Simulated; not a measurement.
# Ga4Sb4, PBE: a self-consistent calculation at fixed positions

Program: an electronic-structure code (development build), plane waves with its own PAW datasets. The cell is a known structure type with other elements put in, then strained and with its atoms displaced. It was generated, and needn't be a real material.

## Input

Lengths are in Å, energies in eV and positions fractional. Keys for the starting density, mixing and convergence are left out.

```yaml
crystal:
  lattice:
    - [5.60679, 0.002786, 0.002]
    - [0.063459, 5.611121, 0.000719]
    - [0.062702, 0.060791, 5.612689]
  atoms:
    - { symbol: Ga, position: [0.051621, 0.003063, 0.014135] }
    - { symbol: Ga, position: [0.50201, 0.457072, 0.997208] }
    - { symbol: Ga, position: [0.999083, 0.549671, 0.471281] }
    - { symbol: Ga, position: [0.434273, 0.046252, 0.530703] }
    - { symbol: Sb, position: [0.52905, 0.50118, 0.504385] }
    - { symbol: Sb, position: [0.964232, 0.978613, 0.459204] }
    - { symbol: Sb, position: [0.526415, 0.973787, 0.035341] }
    - { symbol: Sb, position: [0.980388, 0.548363, 0.001737] }
kpoints:
  mp_grid: { grid: [3, 3, 3], shift: [0.5, 0.5, 0.5] }
magnetization:
  spin_polarized: false
scf:
  occupations: { method: methfessel_paxton, width: 0.0123 }
  lower_state_search: "off"
hamiltonian:
  pseudopotentials: { kind: paw }
  xc: pbe
basis:
  ecutwfc: 420
```

## Result

- Free energy: -41067.8522 eV per cell, -5133.4815 eV per atom (its zero depends on the PAW datasets)
- Energy extrapolated to zero smearing: -41067.8522 eV per cell
- Valence electrons: 112
- k-points at the start of the run: 14
- Spin: not polarised

Electrons near each atom are the smooth valence density's integral over a sphere (radii in Å: Ga 1.40, Sb 1.40). The spheres may overlap, only waves up to 11 Å⁻¹ are summed, and the values aren't ionic charges.

| Atom | Electrons |
|---|---|
| Ga 1 | 12.10 |
| Ga 2 | 11.97 |
| Ga 3 | 12.19 |
| Ga 4 | 11.99 |
| Sb 5 | 13.20 |
| Sb 6 | 13.32 |
| Sb 7 | 13.15 |
| Sb 8 | 13.21 |

Long-wave Fourier components of the smooth valence density, as its integral over the cell times exp(-iG·r), in electrons:

| h k l | d, Å | Re | Im |
|---|---|---|---|
| 0 0 1 | 5.613 | 0.43 | -6.43 |
| 0 1 0 | 5.611 | 0.78 | 4.56 |
| 1 0 0 | 5.606 | 0.37 | 0.65 |
| 0 1 1 | 3.990 | 2.77 | -2.37 |
| 1 0 1 | 3.989 | 0.75 | -5.84 |
| 1 1 0 | 3.989 | -1.07 | 4.72 |
| 0 1 -1 | 3.946 | -1.15 | 2.95 |
| 1 0 -1 | 3.944 | -2.17 | 5.08 |
| 1 -1 0 | 3.943 | 3.40 | -17.7 |
| 1 1 1 | 3.276 | 0.93 | -2.81 |
| 1 1 -1 | 3.227 | -1.57 | -1.56 |
| 1 -1 1 | 3.227 | -0.44 | 2.85 |
| 1 -1 -1 | 3.226 | -3.03 | 3.82 |
| 0 0 2 | 2.806 | 65.1 | -1.56 |

This state isn't known to be the ground state.
